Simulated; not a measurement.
# Rh6P4Mg, a composed functional: a self-consistent calculation at fixed positions

Program: an electronic-structure code (development build), plane waves with its own PAW datasets. The cell is strained, with displaced atoms. It was generated, and needn't be a real material.

## Input

Lengths are in Å, energies in eV and positions fractional. Keys for the starting density, mixing and convergence are left out.

```yaml
crystal:
  lattice:
    - [3.662697, 6.226029, -0.046472]
    - [-3.521602, 6.144568, -0.091088]
    - [0.022337, -0.039761, 3.62293]
  atoms:
    - { symbol: Rh, position: [0.190682, 0.620409, 0.506125] }
    - { symbol: Rh, position: [0.62004, 0.192283, 0.50627] }
    - { symbol: Rh, position: [0.191204, 0.192238, 0.493911] }
    - { symbol: Rh, position: [0.534414, 0.926052, 0.00649] }
    - { symbol: Rh, position: [0.929891, 0.526882, 0.997328] }
    - { symbol: Rh, position: [0.528937, 0.523875, 0.997388] }
    - { symbol: P, position: [0.335705, 0.336321, 0.005984] }
    - { symbol: Mg, position: [0.9922, 0.014418, 0.004711] }
    - { symbol: P, position: [0.806808, 0.377321, 0.502577] }
    - { symbol: P, position: [0.374021, 0.820788, 0.480216] }
    - { symbol: P, position: [0.829727, 0.814084, 0.524808] }
kpoints:
  mp_grid: { grid: [3, 3, 5], shift: [0.0, 0.0, 0.0] }
magnetization:
  spin_polarized: false
scf:
  occupations: { method: methfessel_paxton, width: 0.011 }
  lower_state_search: "off"
hamiltonian:
  pseudopotentials: { kind: paw }
  xc: { exchange: r2scan, correlation: pbesol }
basis:
  ecutwfc: 500
```

## Result

- Free energy: -43521.9442 eV per cell, -3956.5404 eV per atom (its zero depends on the PAW datasets)
- Energy extrapolated to zero smearing: -43521.9442 eV per cell
- Valence electrons: 132
- k-points at the start of the run: 23
- Spin: not polarised

Electrons near each atom are the smooth valence density's integral over a sphere (radii in Å: Rh 1.40, P 1.39, Mg 1.40). The spheres may overlap, only waves up to 11 Å⁻¹ are summed, and the values aren't ionic charges.

| Atom | Electrons |
|---|---|
| Rh 1 | 16.54 |
| Rh 2 | 16.55 |
| Rh 3 | 16.50 |
| Rh 4 | 16.39 |
| Rh 5 | 16.41 |
| Rh 6 | 16.49 |
| P 7 | 5.04 |
| Mg 8 | 8.82 |
| P 9 | 5.00 |
| P 10 | 4.99 |
| P 11 | 4.96 |

Long-wave Fourier components of the smooth valence density, as its integral over the cell times exp(-iG·r), in electrons:

| h k l | d, Å | Re | Im |
|---|---|---|---|
| 1 0 0 | 6.274 | -8.63 | -3.99 |
| 1 1 0 | 6.183 | -7.16 | 4.05 |
| 0 1 0 | 6.150 | -9.28 | -6.03 |
| 0 0 1 | 3.622 | 2.76 | 0.19 |
| 2 1 0 | 3.611 | -9.78 | -0.53 |
| 1 -1 0 | 3.591 | -9.30 | 0.83 |
| 1 2 0 | 3.540 | -9.87 | -2.04 |
| 1 1 -1 | 3.156 | -3.75 | -19.7 |
| 0 1 -1 | 3.151 | -5.77 | 18.6 |
| 1 0 -1 | 3.137 | -5.05 | 18.6 |
| 2 0 0 | 3.137 | 15.5 | -19.1 |
| 1 0 1 | 3.137 | -6.73 | 19.1 |
| 1 1 1 | 3.095 | -6.55 | -18.3 |
| 2 2 0 | 3.091 | 16.1 | 24.1 |

This state isn't known to be the ground state.
